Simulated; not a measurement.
# O8Li2Fe2P2, r2SCAN: a self-consistent calculation at fixed positions

Program: an electronic-structure code (development build), plane waves with its own PAW datasets. The cell is a slab in vacuum. It was generated, and needn't be a real material.

## Input

Lengths are in Å, energies in eV and positions fractional. Keys for the starting density, mixing and convergence are left out.

```yaml
crystal:
  lattice:
    - [6.144916, 0.0, 0.0]
    - [-0.034619, 5.560453, 0.0]
    - [0.0, 0.0, 20.28512306]
  atoms:
    - { symbol: O, position: [0.766859, 0.132904, 0.5809737] }
    - { symbol: O, position: [0.251675, 0.671535, 0.55470062] }
    - { symbol: O, position: [0.247614, 0.141443, 0.55420519] }
    - { symbol: O, position: [0.746043, 0.658375, 0.58029242] }
    - { symbol: Li, position: [0.744135, 0.908359, 0.49492144] }
    - { symbol: Li, position: [0.252151, 0.419445, 0.43293078] }
    - { symbol: Fe, position: [0.008986, 0.429427, 0.570755] }
    - { symbol: Fe, position: [0.486374, 0.378078, 0.57274983] }
    - { symbol: P, position: [0.758082, 0.40006, 0.4190263] }
    - { symbol: P, position: [0.268436, 0.913706, 0.50713325] }
    - { symbol: O, position: [0.957078, 0.421865, 0.46593119] }
    - { symbol: O, position: [0.478219, 0.918774, 0.45937718] }
    - { symbol: O, position: [0.04932, 0.882962, 0.46771052] }
    - { symbol: O, position: [0.542635, 0.394074, 0.4712914] }
kpoints:
  mp_grid: { grid: [3, 3, 1], shift: [0.0, 0.0, 0.0] }
magnetization:
  spin_polarized: false
scf:
  occupations: { method: fermi_dirac }
  lower_state_search: "off"
hamiltonian:
  pseudopotentials: { kind: paw }
  xc: r2scan
efield:
  axis: 3
  dipole_correction: true
basis:
  ecutwfc: 500
```

## Result

- Free energy: -15443.2299 eV per cell, -1103.0878 eV per atom (its zero depends on the PAW datasets)
- Energy extrapolated to zero smearing: -15443.0516 eV per cell
- Valence electrons: 96
- k-points at the start of the run: 5
- Spin: not polarised

Electrons near each atom are the smooth valence density's integral over a sphere (radii in Å: O 0.95, Li 1.40, Fe 1.40, P 1.39). The spheres may overlap, only waves up to 11 Å⁻¹ are summed, and the values aren't ionic charges.

| Atom | Electrons |
|---|---|
| O 1 | 5.39 |
| O 2 | 5.78 |
| O 3 | 5.85 |
| O 4 | 5.41 |
| Li 5 | 3.54 |
| Li 6 | 2.93 |
| Fe 7 | 15.23 |
| Fe 8 | 15.24 |
| P 9 | 5.94 |
| P 10 | 8.36 |
| O 11 | 5.82 |
| O 12 | 5.81 |
| O 13 | 5.84 |
| O 14 | 5.70 |

Long-wave Fourier components of the smooth valence density, as its integral over the cell times exp(-iG·r), in electrons:

| h k l | d, Å | Re | Im |
|---|---|---|---|
| 0 0 1 | 20.285 | -88.3 | 15.2 |
| 0 0 2 | 10.143 | 67.4 | -26.2 |
| 0 0 3 | 6.762 | -38.7 | 30.2 |
| 1 0 0 | 6.145 | -0.06 | -1.15 |
| 1 0 1 | 5.881 | 0.15 | 2.21 |
| 1 0 -1 | 5.881 | -0.09 | 1.87 |
| 0 1 0 | 5.561 | -21.0 | -14.0 |
| 0 1 1 | 5.363 | 23.6 | 5.02 |
| 0 1 -1 | 5.363 | 13.2 | 19.4 |
| 1 0 2 | 5.255 | -0.54 | -4.55 |
| 1 0 -2 | 5.255 | 0.67 | -3.82 |
| 0 0 4 | 5.071 | 9.25 | -26.0 |
| 0 1 2 | 4.876 | -20.5 | 5.60 |
| 0 1 -2 | 4.876 | -2.02 | -20.2 |

This state isn't known to be the ground state.
